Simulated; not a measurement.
# NiI2, r2SCAN with spin-orbit coupling: a self-consistent calculation at fixed positions

Program: an electronic-structure code (development build), plane waves with its own PAW datasets. The cell is a known structure type with other elements put in, then strained and with its atoms displaced. It was generated, and needn't be a real material.

## Input

Lengths are in Å, energies in eV and positions fractional. Keys for the starting density, mixing and convergence are left out.

```yaml
crystal:
  lattice:
    - [1.920248, 3.378981, 0.016964]
    - [-2.043554, 3.450172, 0.003695]
    - [0.022169, 0.019928, 6.51286]
  atoms:
    - { symbol: Ni, position: [0.939217, 0.944089, 0.988041] }
    - { symbol: I, position: [0.385707, 0.276553, 0.26526] }
    - { symbol: I, position: [0.777394, 0.634201, 0.761073] }
kpoints:
  mp_grid: { grid: [5, 5, 3], shift: [0.0, 0.5, 0.5] }
magnetization:
  noncollinear: true
  spin_orbit: true
scf:
  occupations: { method: fermi_dirac }
hamiltonian:
  pseudopotentials: { kind: paw_fr }
  xc: r2scan
basis:
  ecutwfc: 500
```

## Result

- Free energy: -20875.1416 eV per cell, -6958.3805 eV per atom (its zero depends on the PAW datasets)
- Energy extrapolated to zero smearing: -20875.0565 eV per cell
- Valence electrons: 52
- k-points at the start of the run: 38
- Spin: spinor wavefunctions, with every site's spin moment under 0.01 μB

Electrons near each atom are the smooth valence density's integral over a sphere (radii in Å: Ni 1.38, I 1.40). The spheres may overlap, only waves up to 11 Å⁻¹ are summed, and the values aren't ionic charges.

| Atom | Electrons |
|---|---|
| Ni 1 | 17.51 |
| I 2 | 15.06 |
| I 3 | 15.20 |

Long-wave Fourier components of the smooth valence density, as its integral over the cell times exp(-iG·r), in electrons:

| h k l | d, Å | Re | Im |
|---|---|---|---|
| 0 0 1 | 6.513 | 16.3 | 1.27 |
| 0 1 0 | 3.481 | 4.15 | 2.29 |
| 1 1 0 | 3.413 | -4.73 | 13.3 |
| 1 0 0 | 3.374 | 6.76 | 8.98 |
| 0 0 2 | 3.256 | -7.39 | 5.72 |
| 0 1 -1 | 3.074 | 30.6 | 10.4 |
| 0 1 1 | 3.067 | -5.63 | 2.09 |
| 1 1 1 | 3.031 | 23.2 | 5.42 |
| 1 1 -1 | 3.015 | -3.29 | 10.5 |
| 1 0 1 | 3.007 | -3.51 | 16.7 |
| 1 0 -1 | 2.985 | 30.2 | -3.79 |
| 0 1 -2 | 2.382 | 17.6 | 5.18 |
| 0 1 2 | 2.375 | 17.7 | 6.64 |
| 1 1 2 | 2.363 | 17.5 | 5.10 |

A later search on this cell and these settings reached a state 185 meV per atom lower, so the state above isn't the ground state.
